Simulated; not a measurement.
# MgAlN5, r2SCAN: a self-consistent calculation at fixed positions

Program: an electronic-structure code (development build), plane waves with its own PAW datasets. The cell is a known structure type with other elements put in, at an estimated volume. It was generated, and needn't be a real material.

## Input

Lengths are in Å, energies in eV and positions fractional. Keys for the starting density, mixing and convergence are left out.

```yaml
crystal:
  lattice:
    - [0.0, 0.0, 3.373428]
    - [3.460073, -2.914973, 1.686714]
    - [3.460073, 2.914973, -1.686714]
  atoms:
    - { symbol: Mg, position: [0.0, 0.0, 0.0] }
    - { symbol: Al, position: [0.0, 0.5, 0.5] }
    - { symbol: "N", position: [0.0, 0.74, 0.74] }
    - { symbol: "N", position: [0.0, 0.26, 0.26] }
    - { symbol: "N", position: [0.5, 0.5, 0.5] }
    - { symbol: "N", position: [0.71, 0.79, 0.21] }
    - { symbol: "N", position: [0.29, 0.21, 0.79] }
kpoints:
  mp_grid: { grid: [6, 4, 4], shift: [0.5, 0.5, 0.5] }
magnetization:
  spin_polarized: false
scf:
  occupations: { method: cold, width: 0.0152 }
  lower_state_search: "off"
hamiltonian:
  pseudopotentials: { kind: paw }
  xc: r2scan
basis:
  ecutwfc: 500
```

## Result

- Free energy: -4373.8678 eV per cell, -624.8383 eV per atom (its zero depends on the PAW datasets)
- Energy extrapolated to zero smearing: -4373.8677 eV per cell
- Valence electrons: 38
- k-points at the start of the run: 30
- Spin: not polarised

Electrons near each atom are the smooth valence density's integral over a sphere (radii in Å: Mg 1.40, Al 1.40, N 1.02). The spheres may overlap, only waves up to 11 Å⁻¹ are summed, and the values aren't ionic charges.

| Atom | Electrons |
|---|---|
| Mg 1 | 10.77 |
| Al 2 | 7.42 |
| N 3 | 4.66 |
| N 4 | 4.66 |
| N 5 | 4.72 |
| N 6 | 4.63 |
| N 7 | 4.63 |

Long-wave Fourier components of the smooth valence density, as its integral over the cell times exp(-iG·r), in electrons:

| h k l | d, Å | Re | Im |
|---|---|---|---|
| 0 0 1 | 4.459 | 4.23 | 0.00 |
| 0 1 0 | 4.459 | 4.23 | 0.00 |
| 0 1 1 | 3.460 | 12.3 | 0.00 |
| 1 0 -1 | 3.032 | 2.73 | 0.00 |
| 1 1 0 | 3.032 | 2.73 | 0.00 |
| 1 0 0 | 2.920 | 9.37 | 0.00 |
| 1 1 -1 | 2.920 | 9.38 | 0.00 |
| 0 1 -1 | 2.915 | 11.8 | 0.00 |
| 1 0 -2 | 2.232 | -2.05 | 0.00 |
| 1 1 1 | 2.232 | -2.06 | 0.00 |
| 1 2 0 | 2.232 | -2.05 | 0.00 |
| 1 -1 -1 | 2.232 | -2.06 | 0.00 |
| 0 0 2 | 2.229 | -0.21 | 0.00 |
| 0 2 0 | 2.229 | -0.21 | 0.00 |

This state isn't known to be the ground state.
